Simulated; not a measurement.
# Ag2Cl2, r2SCAN with spin-orbit coupling: a self-consistent calculation at fixed positions

Program: an electronic-structure code (development build), plane waves with its own PAW datasets. The cell is strained, with displaced atoms. It was generated, and needn't be a real material.

## Input

Lengths are in Å, energies in eV and positions fractional. Keys for the starting density, mixing and convergence are left out.

```yaml
crystal:
  lattice:
    - [-2.811114, 0.010591, 2.82436]
    - [2.806537, 0.035492, 2.819784]
    - [0.024902, 5.703567, 0.046083]
  atoms:
    - { symbol: Ag, position: [0.964114, 0.022652, 0.525585] }
    - { symbol: Ag, position: [0.48383, 0.466801, 0.953554] }
    - { symbol: Cl, position: [0.077452, 0.966225, 0.979378] }
    - { symbol: Cl, position: [0.545585, 0.57377, 0.567817] }
kpoints:
  mp_grid: { grid: [5, 5, 3], shift: [0.5, 0.0, 0.0] }
magnetization:
  noncollinear: true
  spin_orbit: true
scf:
  occupations: { method: gaussian, width: 0.0165 }
hamiltonian:
  pseudopotentials: { kind: paw_fr }
  xc: r2scan
basis:
  ecutwfc: 500
```

## Result

- Free energy: -17360.5132 eV per cell, -4340.1283 eV per atom (its zero depends on the PAW datasets)
- Energy extrapolated to zero smearing: -17360.5132 eV per cell
- Valence electrons: 52
- k-points at the start of the run: 38
- Spin: spinor wavefunctions, with every site's spin moment under 0.01 μB

Electrons near each atom are the smooth valence density's integral over a sphere (radii in Å: Ag 1.40, Cl 1.28). The spheres may overlap, only waves up to 11 Å⁻¹ are summed, and the values aren't ionic charges.

| Atom | Electrons |
|---|---|
| Ag 1 | 17.89 |
| Ag 2 | 18.07 |
| Cl 3 | 6.25 |
| Cl 4 | 6.36 |

Long-wave Fourier components of the smooth valence density, as its integral over the cell times exp(-iG·r), in electrons:

| h k l | d, Å | Re | Im |
|---|---|---|---|
| 0 0 1 | 5.703 | 0.01 | 10.7 |
| 1 0 0 | 3.985 | -0.65 | 0.94 |
| 0 1 0 | 3.978 | 0.59 | -2.03 |
| 0 1 1 | 3.290 | -18.4 | -4.20 |
| 1 0 1 | 3.274 | -19.1 | -9.99 |
| 1 0 -1 | 3.258 | -18.4 | -4.24 |
| 0 1 -1 | 3.236 | -18.9 | 1.04 |
| 0 0 2 | 2.851 | 27.1 | 1.29 |
| 1 1 0 | 2.822 | 29.0 | 1.69 |
| 1 -1 0 | 2.809 | 28.8 | 1.59 |
| 1 1 1 | 2.546 | -0.35 | 9.22 |
| 1 -1 -1 | 2.529 | 0.24 | -13.3 |
| 1 1 -1 | 2.513 | 0.21 | -2.68 |
| 1 -1 1 | 2.511 | -0.28 | -0.96 |

This state isn't known to be the ground state.
